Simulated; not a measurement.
# Ru6Yb10, PBE: a self-consistent calculation at fixed positions

Program: an electronic-structure code (development build), plane waves with its own PAW datasets. The cell is disordered. It was generated, and needn't be a real material.

## Input

Lengths are in Å, energies in eV and positions fractional. Keys for the starting density, mixing and convergence are left out.

```yaml
crystal:
  lattice:
    - [6.138165, 0.043901, 0.909791]
    - [0.887931, 8.099482, 0.755575]
    - [-0.223978, -0.563104, 7.434403]
  atoms:
    - { symbol: Ru, position: [0.08784, 0.657559, 0.376416] }
    - { symbol: Ru, position: [0.70474, 0.808447, 0.615293] }
    - { symbol: Yb, position: [0.265252, 0.860106, 0.766056] }
    - { symbol: Yb, position: [0.899385, 0.932773, 0.06655] }
    - { symbol: Yb, position: [0.279453, 0.213318, 0.655166] }
    - { symbol: Yb, position: [0.709146, 0.62957, 0.215277] }
    - { symbol: Yb, position: [0.976978, 0.53101, 0.72012] }
    - { symbol: Yb, position: [0.030425, 0.990065, 0.451657] }
    - { symbol: Yb, position: [0.765569, 0.314663, 0.4241] }
    - { symbol: Yb, position: [0.500179, 0.033593, 0.321918] }
    - { symbol: Yb, position: [0.36531, 0.392026, 0.22479] }
    - { symbol: Yb, position: [0.489236, 0.51585, 0.722455] }
    - { symbol: Ru, position: [0.211793, 0.152541, 0.027755] }
    - { symbol: Ru, position: [0.67256, 0.083496, 0.790994] }
    - { symbol: Ru, position: [0.321397, 0.801879, 0.128722] }
    - { symbol: Ru, position: [0.740168, 0.344935, 0.973303] }
kpoints:
  mp_grid: { grid: [3, 3, 3], shift: [0.0, 0.5, 0.5] }
magnetization:
  spin_polarized: false
scf:
  occupations: { method: fermi_dirac }
  lower_state_search: "off"
hamiltonian:
  pseudopotentials: { kind: paw }
  xc: pbe
basis:
  ecutwfc: 420
```

## Result

- Free energy: -173213.3999 eV per cell, -10825.8375 eV per atom (its zero depends on the PAW datasets)
- Energy extrapolated to zero smearing: -173212.8066 eV per cell
- Valence electrons: 336
- k-points at the start of the run: 14
- Spin: not polarised

Electrons near each atom are the smooth valence density's integral over a sphere (radii in Å: Ru 1.40, Yb 1.40). The spheres may overlap, only waves up to 11 Å⁻¹ are summed, and the values aren't ionic charges.

| Atom | Electrons |
|---|---|
| Ru 1 | 15.09 |
| Ru 2 | 15.05 |
| Yb 3 | 22.26 |
| Yb 4 | 22.26 |
| Yb 5 | 22.31 |
| Yb 6 | 22.21 |
| Yb 7 | 22.25 |
| Yb 8 | 22.31 |
| Yb 9 | 22.20 |
| Yb 10 | 22.26 |
| Yb 11 | 22.23 |
| Yb 12 | 22.23 |
| Ru 13 | 14.92 |
| Ru 14 | 14.94 |
| Ru 15 | 15.09 |
| Ru 16 | 14.99 |

Long-wave Fourier components of the smooth valence density, as its integral over the cell times exp(-iG·r), in electrons:

| h k l | d, Å | Re | Im |
|---|---|---|---|
| 0 1 0 | 8.116 | 13.2 | -2.01 |
| 0 0 1 | 7.409 | -18.9 | -2.40 |
| 1 0 0 | 6.114 | -9.08 | 0.10 |
| 0 1 -1 | 5.474 | 0.92 | 13.8 |
| 0 1 1 | 5.470 | 7.47 | -1.77 |
| 1 1 0 | 5.212 | 11.6 | -0.91 |
| 1 0 1 | 5.007 | 7.80 | 2.98 |
| 1 -1 0 | 4.610 | 16.9 | -41.7 |
| 1 1 1 | 4.473 | 24.6 | -9.75 |
| 1 0 -1 | 4.470 | -21.4 | -6.84 |
| 1 1 -1 | 4.080 | 0.15 | -0.64 |
| 1 -1 1 | 4.077 | 5.64 | -7.29 |
| 0 2 0 | 4.058 | 28.7 | 15.2 |
| 1 -1 -1 | 3.769 | 14.7 | 20.3 |

This state isn't known to be the ground state.
